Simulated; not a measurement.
# CoCl, PBE: a self-consistent calculation at fixed positions

Program: an electronic-structure code (development build), plane waves with its own PAW datasets. The cell is a known structure type with other elements put in, at an estimated volume. It was generated, and needn't be a real material.

## Input

Lengths are in Å, energies in eV and positions fractional. Keys for the starting density, mixing and convergence are left out.

```yaml
crystal:
  lattice:
    - [0.0, 2.720491, 2.720491]
    - [2.720491, 0.0, 2.720491]
    - [2.720491, 2.720491, 0.0]
  atoms:
    - { symbol: Co, position: [0.0, 0.0, 0.0] }
    - { symbol: Cl, position: [0.5, 0.5, 0.5] }
kpoints:
  mp_grid: { grid: [6, 6, 6], shift: [0.0, 0.0, 0.0] }
magnetization:
  spin_polarized: false
scf:
  occupations: { method: cold, width: 0.0193 }
  lower_state_search: "off"
hamiltonian:
  pseudopotentials: { kind: paw }
  xc: pbe
basis:
  ecutwfc: 420
```

## Result

- Free energy: -6203.8576 eV per cell, -3101.9288 eV per atom (its zero depends on the PAW datasets)
- Energy extrapolated to zero smearing: -6203.8576 eV per cell
- Valence electrons: 24
- k-points at the start of the run: 16
- Spin: not polarised

Electrons near each atom are the smooth valence density's integral over a sphere (radii in Å: Co 1.39, Cl 1.28). The spheres may overlap, only waves up to 11 Å⁻¹ are summed, and the values aren't ionic charges.

| Atom | Electrons |
|---|---|
| Co 1 | 15.92 |
| Cl 2 | 6.13 |

Long-wave Fourier components of the smooth valence density, as its integral over the cell times exp(-iG·r), in electrons:

| h k l | d, Å | Re | Im |
|---|---|---|---|
| 0 0 1 | 3.141 | 9.19 | 0.00 |
| 0 1 0 | 3.141 | 9.19 | 0.00 |
| 1 0 0 | 3.141 | 9.19 | 0.00 |
| 1 1 1 | 3.141 | 9.19 | 0.00 |
| 0 1 1 | 2.720 | 14.9 | 0.00 |
| 1 0 1 | 2.720 | 14.9 | 0.00 |
| 1 1 0 | 2.720 | 14.9 | 0.00 |
| 0 1 -1 | 1.924 | 10.6 | 0.00 |
| 1 0 -1 | 1.924 | 10.6 | 0.00 |
| 1 1 2 | 1.924 | 10.6 | 0.00 |
| 1 2 1 | 1.924 | 10.6 | 0.00 |
| 1 -1 0 | 1.924 | 10.6 | 0.00 |
| 2 1 1 | 1.924 | 10.6 | 0.00 |
| 1 1 -1 | 1.641 | 7.51 | 0.00 |

This state isn't known to be the ground state.
